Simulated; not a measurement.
# YCs3F6, revPBE: a self-consistent calculation at fixed positions

Program: an electronic-structure code (development build), plane waves with its own PAW datasets. The cell is disordered. It was generated, and needn't be a real material.

## Input

Lengths are in Å, energies in eV and positions fractional. Keys for the starting density, mixing and convergence are left out.

```yaml
crystal:
  lattice:
    - [6.693909, -0.978541, 0.293317]
    - [0.221901, 5.782545, -0.002701]
    - [-1.410553, -0.54052, 6.460038]
  atoms:
    - { symbol: "Y", position: [0.26464, 0.701535, 0.842345] }
    - { symbol: Cs, position: [0.749165, 0.63415, 0.162543] }
    - { symbol: F, position: [0.9989, 0.454931, 0.568669] }
    - { symbol: F, position: [0.961386, 0.971485, 0.493249] }
    - { symbol: F, position: [0.067035, 0.292732, 0.780606] }
    - { symbol: F, position: [0.112038, 0.699072, 0.464685] }
    - { symbol: F, position: [0.855301, 0.747701, 0.61671] }
    - { symbol: F, position: [0.189928, 0.693542, 0.226132] }
    - { symbol: Cs, position: [0.17038, 0.190656, 0.199448] }
    - { symbol: Cs, position: [0.637976, 0.173518, 0.653175] }
kpoints:
  mp_grid: { grid: [3, 3, 3], shift: [0.5, 0.0, 0.0] }
magnetization:
  spin_polarized: false
scf:
  occupations: { method: fermi_dirac, width: 0.0462 }
  lower_state_search: "off"
hamiltonian:
  pseudopotentials: { kind: paw }
  xc: revpbe
basis:
  ecutwfc: 420
```

## Result

- Free energy: -25738.7637 eV per cell, -2573.8764 eV per atom (its zero depends on the PAW datasets)
- Energy extrapolated to zero smearing: -25738.7250 eV per cell
- Valence electrons: 80
- k-points at the start of the run: 14
- Spin: not polarised

Electrons near each atom are the smooth valence density's integral over a sphere (radii in Å: Y 1.40, Cs 1.40, F 0.96). The spheres may overlap, only waves up to 11 Å⁻¹ are summed, and the values aren't ionic charges.

| Atom | Electrons |
|---|---|
| Y 1 | 8.55 |
| Cs 2 | 6.70 |
| F 3 | 6.64 |
| F 4 | 6.65 |
| F 5 | 6.65 |
| F 6 | 6.66 |
| F 7 | 6.63 |
| F 8 | 6.67 |
| Cs 9 | 6.72 |
| Cs 10 | 6.70 |

Long-wave Fourier components of the smooth valence density, as its integral over the cell times exp(-iG·r), in electrons:

| h k l | d, Å | Re | Im |
|---|---|---|---|
| 1 0 0 | 6.638 | 29.3 | -9.14 |
| 0 0 1 | 6.514 | -15.6 | 6.32 |
| 0 1 0 | 5.720 | -7.49 | 13.3 |
| 1 0 -1 | 5.095 | -11.2 | -9.32 |
| 1 -1 0 | 4.622 | -8.12 | -0.06 |
| 0 1 -1 | 4.550 | -9.85 | -2.76 |
| 1 0 1 | 4.303 | -20.7 | -5.98 |
| 1 1 0 | 4.092 | -0.54 | 8.40 |
| 0 1 1 | 4.084 | 3.47 | -4.35 |
| 1 -1 -1 | 3.822 | 10.4 | 12.5 |
| 1 1 -1 | 3.788 | 2.70 | -10.7 |
| 1 -1 1 | 3.719 | -5.85 | -0.84 |
| 2 0 0 | 3.319 | -1.84 | -11.3 |
| 0 0 2 | 3.257 | -3.48 | -9.88 |

This state isn't known to be the ground state.
